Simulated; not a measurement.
# Ti2S2, PBE +U: a self-consistent calculation at fixed positions

Program: an electronic-structure code (development build), plane waves with its own PAW datasets. The cell is a known structure type with other elements put in, at an estimated volume. It was generated, and needn't be a real material.

## Input

Lengths are in Å, energies in eV and positions fractional. Keys for the starting density, mixing and convergence are left out.

```yaml
crystal:
  lattice:
    - [5.41981882, 2.70990941, 2.70990941]
    - [2.70990941, 5.41981882, 2.70990941]
    - [2.70990941, 2.70990941, 5.41981882]
  symmetry: { detect: false, time_reversal: true }
  atoms:
    - { symbol: Ti, position: [0.0, 0.0, 0.0], spin: 2.0 }
    - { symbol: Ti, position: [0.5, 0.5, 0.5], spin: -2.0 }
    - { symbol: S, position: [0.25, 0.25, 0.25] }
    - { symbol: S, position: [0.75, 0.75, 0.75] }
kpoints:
  mp_grid: { grid: [6, 6, 6], shift: [0.0, 0.0, 0.0] }
magnetization:
  spin_polarized: true
scf:
  occupations: { method: fermi_dirac, width: 0.0696 }
  lower_state_search: "off"
hamiltonian:
  pseudopotentials: { kind: paw }
  xc: pbe
  hubbard:
    projectors: all-electron-ortho-atomic
    sites: [{ l: d, u_eff: 1.76, site: 0 }, { l: d, u_eff: 1.76, site: 1 }]
basis:
  ecutwfc: 420
```

## Result

- Free energy: -6805.2126 eV per cell, -1701.3032 eV per atom (its zero depends on the PAW datasets)
- Energy extrapolated to zero smearing: -6805.2125 eV per cell
- Valence electrons: 36
- k-points at the start of the run: 112
- Spin: collinear
- Total spin moment of the cell: about 0.0 μB

Electrons near each atom are the smooth valence density's integral over a sphere (radii in Å: Ti 1.40, S 1.32). The spheres may overlap, only waves up to 11 Å⁻¹ are summed, and the values aren't ionic charges. The spin moments are the program's own, from other spheres that don't overlap.

| Atom | Electrons | Spin moment, μB |
|---|---|---|
| Ti 1 | 10.59 | 1.54 |
| Ti 2 | 10.59 | -1.54 |
| S 3 | 5.41 | 0.00 |
| S 4 | 5.41 | 0.00 |

Long-wave Fourier components of the smooth valence density, as the integral over the cell of the density times exp(-iG·r), in electrons:

| h k l | d, Å | Re | Im |
|---|---|---|---|
| 0 1 1 | 3.129 | 9.42 | 0.00 |
| 1 0 1 | 3.129 | 9.32 | 0.00 |
| 1 1 0 | 3.129 | 9.32 | 0.00 |
| 2 2 2 | 3.129 | 9.32 | 0.00 |
| 1 1 2 | 2.710 | 17.8 | 0.00 |
| 1 2 1 | 2.710 | 17.8 | 0.00 |
| 2 1 1 | 2.710 | 17.7 | 0.00 |
| 0 1 -1 | 1.916 | 10.4 | 0.00 |
| 2 3 3 | 1.916 | 10.7 | 0.00 |
| 1 0 -1 | 1.916 | 10.8 | 0.00 |
| 1 -1 0 | 1.916 | 10.8 | 0.00 |
| 3 2 3 | 1.916 | 10.4 | 0.00 |
| 3 3 2 | 1.916 | 10.4 | 0.00 |
| 1 2 3 | 1.634 | 7.06 | 0.00 |

This state isn't known to be the ground state.
